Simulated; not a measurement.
# Ca2O10RbTa3, r2SCAN: a self-consistent calculation at fixed positions

Program: an electronic-structure code (development build), plane waves with its own PAW datasets. The cell is a known structure type with other elements put in, at an estimated volume, with no exact symmetry. It was generated, and needn't be a real material.

## Input

Lengths are in Å, energies in eV and positions fractional. Keys for the starting density, mixing and convergence are left out.

```yaml
crystal:
  lattice:
    - [4.0439426, 0.04608397, -0.06905636]
    - [0.04608397, 3.91285657, -0.08510495]
    - [-0.26932987, -0.3319214, 15.94204701]
  atoms:
    - { symbol: Ca, position: [0.496524, 0.495191, 0.14646] }
    - { symbol: Ca, position: [0.50521, 0.506408, 0.856658] }
    - { symbol: O, position: [0.980189, 0.987719, 0.402898] }
    - { symbol: O, position: [0.010941, 0.006353, 0.597744] }
    - { symbol: O, position: [0.002217, 0.514742, 0.263539] }
    - { symbol: O, position: [0.486521, 0.995092, 0.265013] }
    - { symbol: O, position: [0.009549, 0.509468, 0.736436] }
    - { symbol: O, position: [0.509874, 0.996147, 0.736412] }
    - { symbol: O, position: [0.996621, 0.506841, 0.996073] }
    - { symbol: O, position: [0.498564, 0.992693, 0.000526] }
    - { symbol: O, position: [0.991096, 0.993056, 0.120032] }
    - { symbol: O, position: [0.000375, 0.017677, 0.878307] }
    - { symbol: Rb, position: [0.496058, 0.507442, 0.504542] }
    - { symbol: Ta, position: [0.985677, 0.990267, 0.999635] }
    - { symbol: Ta, position: [0.991633, 0.997339, 0.281606] }
    - { symbol: Ta, position: [0.003188, 0.009781, 0.718399] }
kpoints:
  mp_grid: { grid: [5, 5, 2], shift: [0.5, 0.5, 0.5] }
magnetization:
  spin_polarized: false
scf:
  occupations: { method: fermi_dirac, width: 0.0568 }
  lower_state_search: "off"
hamiltonian:
  pseudopotentials: { kind: paw }
  xc: r2scan
basis:
  ecutwfc: 500
```

## Result

- Free energy: -42461.6527 eV per cell, -2653.8533 eV per atom (its zero depends on the PAW datasets)
- Energy extrapolated to zero smearing: -42461.6527 eV per cell
- Valence electrons: 128
- k-points at the start of the run: 25
- Spin: not polarised

Electrons near each atom are the smooth valence density's integral over a sphere (radii in Å: Ca 1.40, O 0.95, Rb 1.40, Ta 1.40). The spheres may overlap, only waves up to 11 Å⁻¹ are summed, and the values aren't ionic charges.

| Atom | Electrons |
|---|---|
| Ca 1 | 8.23 |
| Ca 2 | 8.23 |
| O 3 | 5.59 |
| O 4 | 5.61 |
| O 5 | 5.82 |
| O 6 | 5.76 |
| O 7 | 5.81 |
| O 8 | 5.76 |
| O 9 | 5.85 |
| O 10 | 5.79 |
| O 11 | 5.74 |
| O 12 | 5.73 |
| Rb 13 | 7.44 |
| Ta 14 | 12.06 |
| Ta 15 | 11.61 |
| Ta 16 | 11.58 |

Long-wave Fourier components of the smooth valence density, as its integral over the cell times exp(-iG·r), in electrons:

| h k l | d, Å | Re | Im |
|---|---|---|---|
| 0 0 1 | 15.924 | 19.4 | 0.37 |
| 0 0 2 | 7.962 | -12.9 | 0.05 |
| 0 0 3 | 5.308 | 12.6 | 1.25 |
| 1 0 0 | 4.041 | 26.8 | 1.10 |
| 0 0 4 | 3.981 | 25.0 | 0.04 |
| 1 0 -1 | 3.949 | 0.82 | 0.80 |
| 0 1 0 | 3.909 | 26.4 | 1.87 |
| 1 0 1 | 3.887 | 1.89 | 1.11 |
| 0 1 -1 | 3.834 | -0.18 | 0.52 |
| 0 1 1 | 3.760 | 2.49 | 0.14 |
| 1 0 -2 | 3.653 | -3.41 | 0.56 |
| 0 1 -2 | 3.569 | -3.86 | 0.45 |
| 1 0 2 | 3.556 | -5.46 | 1.41 |
| 0 1 2 | 3.452 | -4.60 | 0.48 |

This state isn't known to be the ground state.
